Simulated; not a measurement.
# MoO6CoSr2, r2SCAN: a self-consistent calculation at fixed positions

Program: an electronic-structure code (development build), plane waves with its own PAW datasets. The cell is strained, with displaced atoms. It was generated, and needn't be a real material.

## Input

Lengths are in Å, energies in eV and positions fractional. Keys for the starting density, mixing and convergence are left out.

```yaml
crystal:
  lattice:
    - [-0.038223, 4.00251, 3.920805]
    - [3.928254, 0.009223, 3.87336]
    - [3.904688, 3.931498, 0.032789]
  atoms:
    - { symbol: Mo, position: [0.991019, 0.008172, 0.004556] }
    - { symbol: O, position: [0.75452, 0.24512, 0.248223] }
    - { symbol: O, position: [0.246981, 0.747945, 0.250963] }
    - { symbol: O, position: [0.254881, 0.757905, 0.752357] }
    - { symbol: O, position: [0.759068, 0.246171, 0.744362] }
    - { symbol: O, position: [0.261378, 0.248114, 0.736431] }
    - { symbol: O, position: [0.74223, 0.754102, 0.248639] }
    - { symbol: Co, position: [0.497106, 0.499857, 0.511066] }
    - { symbol: Sr, position: [0.254598, 0.261325, 0.240632] }
    - { symbol: Sr, position: [0.743497, 0.754494, 0.751004] }
kpoints:
  mp_grid: { grid: [4, 4, 4], shift: [0.0, 0.0, 0.0] }
magnetization:
  spin_polarized: false
scf:
  occupations: { method: gaussian, width: 0.0788 }
  lower_state_search: "off"
hamiltonian:
  pseudopotentials: { kind: paw }
  xc: r2scan
basis:
  ecutwfc: 500
```

## Result

- Free energy: -20629.3142 eV per cell, -2062.9314 eV per atom (its zero depends on the PAW datasets)
- Energy extrapolated to zero smearing: -20629.2989 eV per cell
- Valence electrons: 87
- k-points at the start of the run: 36
- Spin: not polarised

Electrons near each atom are the smooth valence density's integral over a sphere (radii in Å: Mo 1.40, O 0.95, Co 1.39, Sr 1.40). The spheres may overlap, only waves up to 11 Å⁻¹ are summed, and the values aren't ionic charges.

| Atom | Electrons |
|---|---|
| Mo 1 | 13.45 |
| O 2 | 5.76 |
| O 3 | 5.72 |
| O 4 | 5.74 |
| O 5 | 5.75 |
| O 6 | 5.75 |
| O 7 | 5.75 |
| Co 8 | 17.33 |
| Sr 9 | 8.02 |
| Sr 10 | 8.02 |

Long-wave Fourier components of the smooth valence density, as the integral over the cell of the density times exp(-iG·r), in electrons:

| h k l | d, Å | Re | Im |
|---|---|---|---|
| 1 0 0 | 4.593 | -5.03 | 0.25 |
| 1 1 1 | 4.535 | -3.29 | 0.47 |
| 0 1 0 | 4.519 | -3.92 | -0.48 |
| 0 0 1 | 4.484 | -4.36 | 0.73 |
| 1 0 1 | 3.961 | 21.4 | -0.77 |
| 0 1 1 | 3.935 | 21.4 | -0.55 |
| 1 1 0 | 3.880 | 21.4 | 0.62 |
| 1 -1 0 | 2.814 | 18.8 | 1.92 |
| 2 1 1 | 2.801 | 18.8 | -0.97 |
| 1 1 2 | 2.770 | 18.5 | -0.97 |
| 1 0 -1 | 2.768 | 18.5 | 1.93 |
| 1 2 1 | 2.758 | 18.5 | -1.15 |
| 0 1 -1 | 2.744 | 18.4 | 0.43 |
| 2 0 1 | 2.408 | -6.17 | 0.88 |

This state isn't known to be the ground state. Spin polarisation was switched off, and a magnetic state may lie much lower.
